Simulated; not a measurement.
# Al2HgS4, a composed functional: a self-consistent calculation at fixed positions

Program: an electronic-structure code (development build), plane waves with its own PAW datasets. The cell is strained, with displaced atoms. It was generated, and needn't be a real material.

## Input

Lengths are in Å, energies in eV and positions fractional. Keys for the starting density, mixing and convergence are left out.

```yaml
crystal:
  lattice:
    - [0.118564, 5.550157, 0.045489]
    - [5.693074, 0.118564, -0.015144]
    - [2.919975, 2.791839, -5.225002]
  atoms:
    - { symbol: Al, position: [0.529962, 0.536567, 0.982248] }
    - { symbol: Hg, position: [0.987961, 0.010003, 0.972043] }
    - { symbol: Al, position: [0.758156, 0.260118, 0.479428] }
    - { symbol: S, position: [0.380204, 0.424071, 0.716747] }
    - { symbol: S, position: [0.580249, 0.112271, 0.263292] }
    - { symbol: S, position: [0.852148, 0.873887, 0.720313] }
    - { symbol: S, position: [0.155323, 0.631467, 0.236061] }
kpoints:
  mp_grid: { grid: [2, 2, 2], shift: [0, 0, 0] }
magnetization:
  spin_polarized: false
scf:
  occupations: { method: gaussian, width: 0.0753 }
hamiltonian:
  pseudopotentials: { kind: paw }
  xc:
    exchange: hjs_pbesol
    correlation: pbesol
    exx: { coeff: 0.27, omega: 0.166 }
basis:
  ecutwfc: 420
```

## Result

The hybrid ran on the mesh above. Its free energy and density were then corrected to a 4×4×4 mesh, by adding the change that a PBEsol run showed between the two meshes.

- Free energy: -18339.4325 eV per cell, -2619.9189 eV per atom (its zero depends on the PAW datasets)
- Valence electrons: 50
- k-points at the start of the run: 8
- Spin: not polarised

Electrons near each atom are the smooth valence density's integral over a sphere (radii in Å: Al 1.40, Hg 1.40, S 1.32). The spheres may overlap, only waves up to 11 Å⁻¹ are summed, and the values aren't ionic charges.

| Atom | Electrons |
|---|---|
| Al 1 | 2.32 |
| Hg 2 | 18.61 |
| Al 3 | 2.01 |
| S 4 | 5.25 |
| S 5 | 5.30 |
| S 6 | 5.53 |
| S 7 | 5.35 |

Long-wave Fourier components of the smooth valence density, as its integral over the cell times exp(-iG·r), in electrons:

| h k l | d, Å | Re | Im |
|---|---|---|---|
| 0 0 1 | 5.240 | 14.7 | 2.78 |
| 0 1 1 | 5.012 | 13.8 | 2.63 |
| 0 1 0 | 4.988 | 14.5 | -0.63 |
| 1 0 0 | 4.936 | 13.0 | 1.84 |
| 1 0 1 | 4.869 | 13.2 | 3.04 |
| 1 1 1 | 4.058 | 14.9 | 2.21 |
| 1 -1 0 | 3.890 | 14.6 | 3.41 |
| 1 1 0 | 3.220 | 14.5 | 11.4 |
| 1 1 2 | 3.196 | 15.5 | -6.62 |
| 1 -1 -1 | 3.147 | 14.1 | -11.8 |
| 1 -1 1 | 3.100 | 10.8 | 14.8 |
| 0 1 2 | 2.985 | 12.5 | 3.33 |
| 1 0 -1 | 2.978 | 13.6 | -2.19 |
| 0 1 -1 | 2.969 | 12.1 | -1.72 |

This state isn't known to be the ground state.
